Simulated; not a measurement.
# TaB2, a composed functional: a self-consistent calculation at fixed positions

Program: an electronic-structure code (development build), plane waves with its own PAW datasets. The cell is a known structure type with other elements put in, at an estimated volume. It was generated, and needn't be a real material.

## Input

Lengths are in Å, energies in eV and positions fractional. Keys for the starting density, mixing and convergence are left out.

```yaml
crystal:
  lattice:
    - [1.570235, 2.719722, 0.0]
    - [-1.570235, 2.719722, 0.0]
    - [0.0, 0.0, 3.346986]
  atoms:
    - { symbol: Ta, position: [0.0, 0.0, 0.0] }
    - { symbol: B, position: [0.3333, 0.3334, 0.5] }
    - { symbol: B, position: [0.6666, 0.6667, 0.5] }
kpoints:
  mp_grid: { grid: [7, 7, 5], shift: [0.0, 0.0, 0.5] }
magnetization:
  spin_polarized: false
scf:
  occupations: { method: cold, width: 0.0553 }
  lower_state_search: "off"
hamiltonian:
  pseudopotentials: { kind: paw }
  xc: { exchange: { pbe: 0.87, rpbe: 0.13 }, correlation: pbe }
basis:
  ecutwfc: 420
```

## Result

- Free energy: -10247.9384 eV per cell, -3415.9795 eV per atom (its zero depends on the PAW datasets)
- Energy extrapolated to zero smearing: -10247.9383 eV per cell
- Valence electrons: 19
- k-points at the start of the run: 48
- Spin: not polarised

Electrons near each atom are the smooth valence density's integral over a sphere (radii in Å: Ta 1.40, B 1.15). The spheres may overlap, only waves up to 11 Å⁻¹ are summed, and the values aren't ionic charges.

| Atom | Electrons |
|---|---|
| Ta 1 | 11.49 |
| B 2 | 3.34 |
| B 3 | 3.34 |

Long-wave Fourier components of the smooth valence density, as its integral over the cell times exp(-iG·r), in electrons:

| h k l | d, Å | Re | Im |
|---|---|---|---|
| 0 0 1 | 3.347 | 4.19 | 0.00 |
| 0 1 0 | 2.720 | 4.57 | 0.00 |
| 1 0 0 | 2.720 | 4.57 | 0.00 |
| 1 1 0 | 2.720 | 4.57 | 0.00 |
| 0 1 1 | 2.111 | 4.46 | 0.00 |
| 0 1 -1 | 2.111 | 4.46 | 0.00 |
| 1 0 1 | 2.111 | 4.46 | 0.00 |
| 1 0 -1 | 2.111 | 4.46 | 0.00 |
| 1 1 1 | 2.111 | 4.46 | 0.00 |
| 1 1 -1 | 2.111 | 4.46 | 0.00 |
| 0 0 2 | 1.673 | 2.62 | 0.00 |
| 1 -1 0 | 1.570 | 2.01 | 0.00 |
| 1 2 0 | 1.570 | 2.01 | 0.00 |
| 2 1 0 | 1.570 | 2.01 | 0.00 |

This state isn't known to be the ground state.
